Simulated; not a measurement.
# SnI3Be, ωPBEh: a self-consistent calculation at fixed positions

Program: an electronic-structure code (development build), plane waves with its own PAW datasets. The cell is a known structure type with other elements put in, at an estimated volume. It was generated, and needn't be a real material.

## Input

Lengths are in Å, energies in eV and positions fractional. Keys for the starting density, mixing and convergence are left out.

```yaml
crystal:
  lattice:
    - [6.205004, 0.0, 0.0]
    - [0.0, 6.205004, 0.0]
    - [0.0, 0.0, 6.205004]
  atoms:
    - { symbol: Sn, position: [0.5, 0.5, 0.5] }
    - { symbol: I, position: [0.0, 0.5, 0.5] }
    - { symbol: I, position: [0.5, 0.0, 0.5] }
    - { symbol: I, position: [0.5, 0.5, 0.0] }
    - { symbol: Be, position: [0.0, 0.0, 0.0] }
kpoints:
  mp_grid: { grid: [2, 2, 2], shift: [0, 0, 0] }
magnetization:
  spin_polarized: false
scf:
  occupations: { method: fermi_dirac, width: 0.0157 }
hamiltonian:
  pseudopotentials: { kind: paw }
  xc: wpbeh
basis:
  ecutwfc: 420
```

## Result

The hybrid ran on the mesh above. Its free energy and density were then corrected to a 3×3×3 mesh, by adding the change that a PBE run showed between the two meshes.

- Free energy: -28657.4911 eV per cell, -5731.4982 eV per atom (its zero depends on the PAW datasets)
- Valence electrons: 67
- k-points at the start of the run: 4
- Spin: not polarised

Electrons near each atom are the smooth valence density's integral over a sphere (radii in Å: Sn 1.40, I 1.40, Be 1.31). The spheres may overlap, only waves up to 11 Å⁻¹ are summed, and the values aren't ionic charges.

| Atom | Electrons |
|---|---|
| Sn 1 | 11.93 |
| I 2 | 15.02 |
| I 3 | 15.02 |
| I 4 | 15.02 |
| Be 5 | 0.88 |

Long-wave Fourier components of the smooth valence density, as its integral over the cell times exp(-iG·r), in electrons:

| h k l | d, Å | Re | Im |
|---|---|---|---|
| 0 0 1 | 6.205 | -25.3 | 0.00 |
| 0 1 0 | 6.205 | -25.3 | 0.00 |
| 1 0 0 | 6.205 | -25.3 | 0.00 |
| 0 1 1 | 4.388 | -1.99 | 0.00 |
| 0 1 -1 | 4.388 | -1.99 | 0.00 |
| 1 0 1 | 4.388 | -1.99 | 0.00 |
| 1 0 -1 | 4.388 | -1.99 | 0.00 |
| 1 1 0 | 4.388 | -1.99 | 0.00 |
| 1 -1 0 | 4.388 | -1.99 | 0.00 |
| 1 1 1 | 3.583 | 26.0 | 0.00 |
| 1 1 -1 | 3.583 | 26.0 | 0.00 |
| 1 -1 1 | 3.583 | 26.0 | 0.00 |
| 1 -1 -1 | 3.583 | 26.0 | 0.00 |
| 0 0 2 | 3.103 | 39.8 | 0.00 |

This state isn't known to be the ground state.
